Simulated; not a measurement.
# Ba2Cr2Se3, PBE: a self-consistent calculation at fixed positions

Program: an electronic-structure code (development build), plane waves with its own PAW datasets. The cell is a crystal's, with a point defect. It was generated, and needn't be a real material.

## Input

Lengths are in Å, energies in eV and positions fractional. Keys for the starting density, mixing and convergence are left out.

```yaml
crystal:
  lattice:
    - [4.462754, 0.010915, 0.015198]
    - [0.012282, 5.037983, -0.003888]
    - [0.033683, -0.007658, 9.782216]
  atoms:
    - { symbol: Ba, position: [0.266196, 0.733622, 0.307539] }
    - { symbol: Ba, position: [0.700999, 0.277917, 0.687409] }
    - { symbol: Cr, position: [0.73036, 0.251129, 0.08022] }
    - { symbol: Cr, position: [0.291999, 0.805037, 0.898682] }
    - { symbol: Se, position: [0.227665, 0.290936, 0.925741] }
    - { symbol: Se, position: [0.784962, 0.256597, 0.366062] }
    - { symbol: Se, position: [0.2495, 0.771607, 0.649843] }
kpoints:
  mp_grid: { grid: [4, 4, 2], shift: [0.5, 0.0, 0.0] }
magnetization:
  spin_polarized: false
scf:
  occupations: { method: fermi_dirac }
  lower_state_search: "off"
hamiltonian:
  pseudopotentials: { kind: paw }
  xc: pbe
basis:
  ecutwfc: 420
```

## Result

- Free energy: -35063.8944 eV per cell, -5009.1278 eV per atom (its zero depends on the PAW datasets)
- Energy extrapolated to zero smearing: -35063.6297 eV per cell
- Valence electrons: 96
- k-points at the start of the run: 16
- Spin: not polarised

Electrons near each atom are the smooth valence density's integral over a sphere (radii in Å: Ba 1.40, Cr 1.40, Se 1.40). The spheres may overlap, only waves up to 11 Å⁻¹ are summed, and the values aren't ionic charges.

| Atom | Electrons |
|---|---|
| Ba 1 | 7.31 |
| Ba 2 | 7.40 |
| Cr 3 | 12.77 |
| Cr 4 | 13.01 |
| Se 5 | 15.09 |
| Se 6 | 15.00 |
| Se 7 | 15.07 |

Long-wave Fourier components of the smooth valence density, as its integral over the cell times exp(-iG·r), in electrons:

| h k l | d, Å | Re | Im |
|---|---|---|---|
| 0 0 1 | 9.782 | 10.4 | 9.30 |
| 0 1 0 | 5.038 | 0.00 | -14.1 |
| 0 0 2 | 4.891 | 3.00 | 12.6 |
| 0 1 -1 | 4.482 | 16.1 | -13.8 |
| 0 1 1 | 4.476 | -16.1 | -9.12 |
| 1 0 0 | 4.463 | -1.98 | -13.2 |
| 1 0 1 | 4.071 | 24.5 | -14.4 |
| 1 0 -1 | 4.050 | -30.4 | -7.73 |
| 0 1 -2 | 3.512 | -9.14 | -11.1 |
| 0 1 2 | 3.506 | 8.43 | -12.8 |
| 1 1 0 | 3.349 | 37.5 | -7.22 |
| 1 -1 0 | 3.332 | -39.6 | 1.76 |
| 1 0 2 | 3.308 | 10.2 | 1.27 |
| 1 0 -2 | 3.285 | -9.23 | -4.60 |

This state isn't known to be the ground state.
